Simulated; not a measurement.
# Sn4Se4Ga, a composed functional: a self-consistent calculation at fixed positions

Program: an electronic-structure code (development build), plane waves with its own PAW datasets. The cell is a crystal's, with a point defect. It was generated, and needn't be a real material.

## Input

Lengths are in Å, energies in eV and positions fractional. Keys for the starting density, mixing and convergence are left out.

```yaml
crystal:
  lattice:
    - [4.468706, 0.067996, 4.338247]
    - [2.157852, -5.926852, -0.015801]
    - [4.330203, -0.006319, -4.200001]
  atoms:
    - { symbol: Sn, position: [0.194734, 0.753149, 0.95579] }
    - { symbol: Sn, position: [0.689134, 0.771368, 0.450853] }
    - { symbol: Sn, position: [0.331873, 0.246744, 0.543835] }
    - { symbol: Sn, position: [0.806643, 0.245098, 0.101246] }
    - { symbol: Se, position: [0.294306, 0.272531, 0.038377] }
    - { symbol: Se, position: [0.813133, 0.301477, 0.533496] }
    - { symbol: Se, position: [0.200265, 0.689501, 0.458745] }
    - { symbol: Se, position: [0.67435, 0.705809, 0.951697] }
    - { symbol: Ga, position: [0.045849, 0.553813, 0.211086] }
kpoints:
  mp_grid: { grid: [3, 3, 3], shift: [0.5, 0.0, 0.0] }
magnetization:
  spin_polarized: false
scf:
  occupations: { method: fermi_dirac }
  lower_state_search: "off"
hamiltonian:
  pseudopotentials: { kind: paw }
  xc: { exchange: { b88: 0.6, rpw86: 0.4 }, correlation: pbesol }
basis:
  ecutwfc: 420
```

## Result

- Free energy: -50048.4672 eV per cell, -5560.9408 eV per atom (its zero depends on the PAW datasets)
- Energy extrapolated to zero smearing: -50048.3968 eV per cell
- Valence electrons: 133
- k-points at the start of the run: 14
- Spin: not polarised

Electrons near each atom are the smooth valence density's integral over a sphere (radii in Å: Sn 1.40, Se 1.40, Ga 1.40). The spheres may overlap, only waves up to 11 Å⁻¹ are summed, and the values aren't ionic charges.

| Atom | Electrons |
|---|---|
| Sn 1 | 12.49 |
| Sn 2 | 12.10 |
| Sn 3 | 12.17 |
| Sn 4 | 12.15 |
| Se 5 | 15.00 |
| Se 6 | 14.98 |
| Se 7 | 15.17 |
| Se 8 | 14.99 |
| Ga 9 | 12.97 |

Long-wave Fourier components of the smooth valence density, as its integral over the cell times exp(-iG·r), in electrons:

| h k l | d, Å | Re | Im |
|---|---|---|---|
| 1 0 0 | 6.054 | 8.51 | -4.13 |
| 0 1 0 | 5.941 | -24.2 | 3.07 |
| 0 0 1 | 5.841 | 0.84 | -15.1 |
| 1 1 0 | 4.843 | -10.1 | 4.96 |
| 0 1 1 | 4.804 | -0.83 | 11.9 |
| 1 0 -1 | 4.267 | 0.64 | 8.52 |
| 1 0 1 | 4.143 | -2.02 | -15.6 |
| 1 1 1 | 4.106 | 2.32 | 2.12 |
| 1 -1 0 | 3.818 | -11.7 | 2.01 |
| 0 1 -1 | 3.728 | 0.65 | -6.14 |
| 1 -1 -1 | 3.494 | 9.20 | -14.4 |
| 1 1 -1 | 3.438 | -15.4 | -7.76 |
| 2 0 0 | 3.027 | -47.2 | -5.32 |
| 2 1 0 | 2.994 | 52.5 | 8.64 |

This state isn't known to be the ground state.
